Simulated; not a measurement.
# O6Cu3LuBa2, r2SCAN: a self-consistent calculation at fixed positions

Program: an electronic-structure code (development build), plane waves with its own PAW datasets. The cell is strained, with displaced atoms. It was generated, and needn't be a real material.

## Input

Lengths are in Å, energies in eV and positions fractional. Keys for the starting density, mixing and convergence are left out.

```yaml
crystal:
  lattice:
    - [3.823591, 0.000415, -0.016348]
    - [0.000415, 3.856545, 0.05879]
    - [-0.050411, 0.181288, 11.63283]
  atoms:
    - { symbol: O, position: [0.030471, 0.984218, 0.146718] }
    - { symbol: O, position: [0.049073, 0.031414, 0.851565] }
    - { symbol: Cu, position: [0.057254, 0.952623, 0.373681] }
    - { symbol: Cu, position: [0.98865, 0.953646, 0.635253] }
    - { symbol: Lu, position: [0.480757, 0.492209, 0.506463] }
    - { symbol: Ba, position: [0.522593, 0.478307, 0.196277] }
    - { symbol: Ba, position: [0.540927, 0.519118, 0.814558] }
    - { symbol: Cu, position: [0.975594, 0.975323, 0.995527] }
    - { symbol: O, position: [0.98983, 0.496167, 0.379279] }
    - { symbol: O, position: [0.516014, 0.05881, 0.377911] }
    - { symbol: O, position: [0.058131, 0.546439, 0.61186] }
    - { symbol: O, position: [0.501507, 0.953472, 0.609748] }
kpoints:
  mp_grid: { grid: [5, 5, 2], shift: [0.5, 0.5, 0.0] }
magnetization:
  spin_polarized: false
scf:
  occupations: { method: fermi_dirac }
  lower_state_search: "off"
hamiltonian:
  pseudopotentials: { kind: paw }
  xc: r2scan
basis:
  ecutwfc: 500
```

## Result

- Free energy: -49984.6705 eV per cell, -4165.3892 eV per atom (its zero depends on the PAW datasets)
- Energy extrapolated to zero smearing: -49984.6182 eV per cell
- Valence electrons: 138
- k-points at the start of the run: 26
- Spin: not polarised

Electrons near each atom are the smooth valence density's integral over a sphere (radii in Å: O 0.95, Cu 1.40, Lu 1.40, Ba 1.40). The spheres may overlap, only waves up to 11 Å⁻¹ are summed, and the values aren't ionic charges.

| Atom | Electrons |
|---|---|
| O 1 | 5.69 |
| O 2 | 5.75 |
| Cu 3 | 19.46 |
| Cu 4 | 19.86 |
| Lu 5 | 23.17 |
| Ba 6 | 7.40 |
| Ba 7 | 7.41 |
| Cu 8 | 19.61 |
| O 9 | 5.74 |
| O 10 | 5.75 |
| O 11 | 5.92 |
| O 12 | 5.77 |

Long-wave Fourier components of the smooth valence density, as its integral over the cell times exp(-iG·r), in electrons:

| h k l | d, Å | Re | Im |
|---|---|---|---|
| 0 0 1 | 11.628 | -34.7 | 1.39 |
| 0 0 2 | 5.814 | 25.6 | 0.16 |
| 0 0 3 | 3.876 | 14.3 | 3.57 |
| 0 1 0 | 3.855 | 26.7 | 11.2 |
| 1 0 0 | 3.824 | 27.1 | -5.87 |
| 0 1 1 | 3.693 | 13.8 | -3.40 |
| 1 0 -1 | 3.642 | 19.7 | 6.79 |
| 0 1 -1 | 3.626 | 20.3 | -4.43 |
| 1 0 1 | 3.623 | 13.6 | 8.71 |
| 0 1 2 | 3.260 | 2.92 | 3.09 |
| 1 0 -2 | 3.207 | -5.88 | -1.85 |
| 1 0 2 | 3.182 | 1.55 | 0.73 |
| 0 1 -2 | 3.168 | -6.94 | -0.14 |
| 0 0 4 | 2.907 | -21.2 | -0.46 |

This state isn't known to be the ground state.
